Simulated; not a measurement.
# Cd2Mn2Cl6, r2SCAN with spin-orbit coupling: a self-consistent calculation at fixed positions

Program: an electronic-structure code (development build), plane waves with its own PAW datasets. The cell is a known structure type with other elements put in, at an estimated volume. It was generated, and needn't be a real material.

## Input

Lengths are in Å, energies in eV and positions fractional. Keys for the starting density, mixing and convergence are left out.

```yaml
crystal:
  lattice:
    - [6.566293, 0.0, 0.0]
    - [-3.283146, 5.686583, 0.0]
    - [-3.283146, 1.895528, 6.185725]
  atoms:
    - { symbol: Cd, position: [0.1449, 0.8551, 0.4347] }
    - { symbol: Cd, position: [0.8551, 0.1449, 0.5653] }
    - { symbol: Mn, position: [0.3407, 0.6593, 0.0221] }
    - { symbol: Mn, position: [0.6593, 0.3407, 0.9779] }
    - { symbol: Cl, position: [0.449, 0.9328, 0.2331] }
    - { symbol: Cl, position: [0.0672, 0.2831, 0.2331] }
    - { symbol: Cl, position: [0.7169, 0.551, 0.2331] }
    - { symbol: Cl, position: [0.551, 0.0672, 0.7669] }
    - { symbol: Cl, position: [0.9328, 0.7169, 0.7669] }
    - { symbol: Cl, position: [0.2831, 0.449, 0.7669] }
kpoints:
  mp_grid: { grid: [4, 4, 3], shift: [0.5, 0.5, 0.5] }
magnetization:
  noncollinear: true
  spin_orbit: true
scf:
  occupations: { method: fermi_dirac, width: 0.0516 }
hamiltonian:
  pseudopotentials: { kind: paw_fr }
  xc: r2scan
basis:
  ecutwfc: 500
```

## Result

- Free energy: -30829.9738 eV per cell, -3082.9974 eV per atom (its zero depends on the PAW datasets)
- Energy extrapolated to zero smearing: -30829.9558 eV per cell
- Valence electrons: 112
- k-points at the start of the run: 24
- Spin: spinor wavefunctions, with every site's spin moment under 0.01 μB

Electrons near each atom are the smooth valence density's integral over a sphere (radii in Å: Cd 1.40, Mn 1.40, Cl 1.28). The spheres may overlap, only waves up to 11 Å⁻¹ are summed, and the values aren't ionic charges.

| Atom | Electrons |
|---|---|
| Cd 1 | 18.49 |
| Cd 2 | 18.49 |
| Mn 3 | 14.11 |
| Mn 4 | 14.11 |
| Cl 5 | 6.23 |
| Cl 6 | 6.23 |
| Cl 7 | 6.23 |
| Cl 8 | 6.23 |
| Cl 9 | 6.23 |
| Cl 10 | 6.23 |

Long-wave Fourier components of the smooth valence density, as its integral over the cell times exp(-iG·r), in electrons:

| h k l | d, Å | Re | Im |
|---|---|---|---|
| 0 0 1 | 6.186 | -2.08 | 0.00 |
| 0 1 0 | 5.437 | 4.23 | 0.00 |
| 1 0 0 | 5.437 | 4.23 | 0.00 |
| 1 -1 -1 | 5.437 | 4.23 | 0.00 |
| 0 1 1 | 4.848 | -21.9 | 0.00 |
| 1 0 -1 | 4.848 | -21.9 | 0.00 |
| 1 -1 0 | 4.848 | -21.9 | 0.00 |
| 0 1 -1 | 3.595 | -38.9 | 0.00 |
| 1 0 1 | 3.595 | -38.9 | 0.00 |
| 1 -1 -2 | 3.595 | -38.9 | 0.00 |
| 1 1 0 | 3.283 | 39.0 | 0.00 |
| 1 -2 -1 | 3.283 | 39.0 | 0.00 |
| 2 -1 -1 | 3.283 | 39.0 | 0.00 |
| 0 1 2 | 3.108 | -9.17 | 0.00 |

A later search on this cell and these settings reached a lower state, so the state above isn't the ground state.
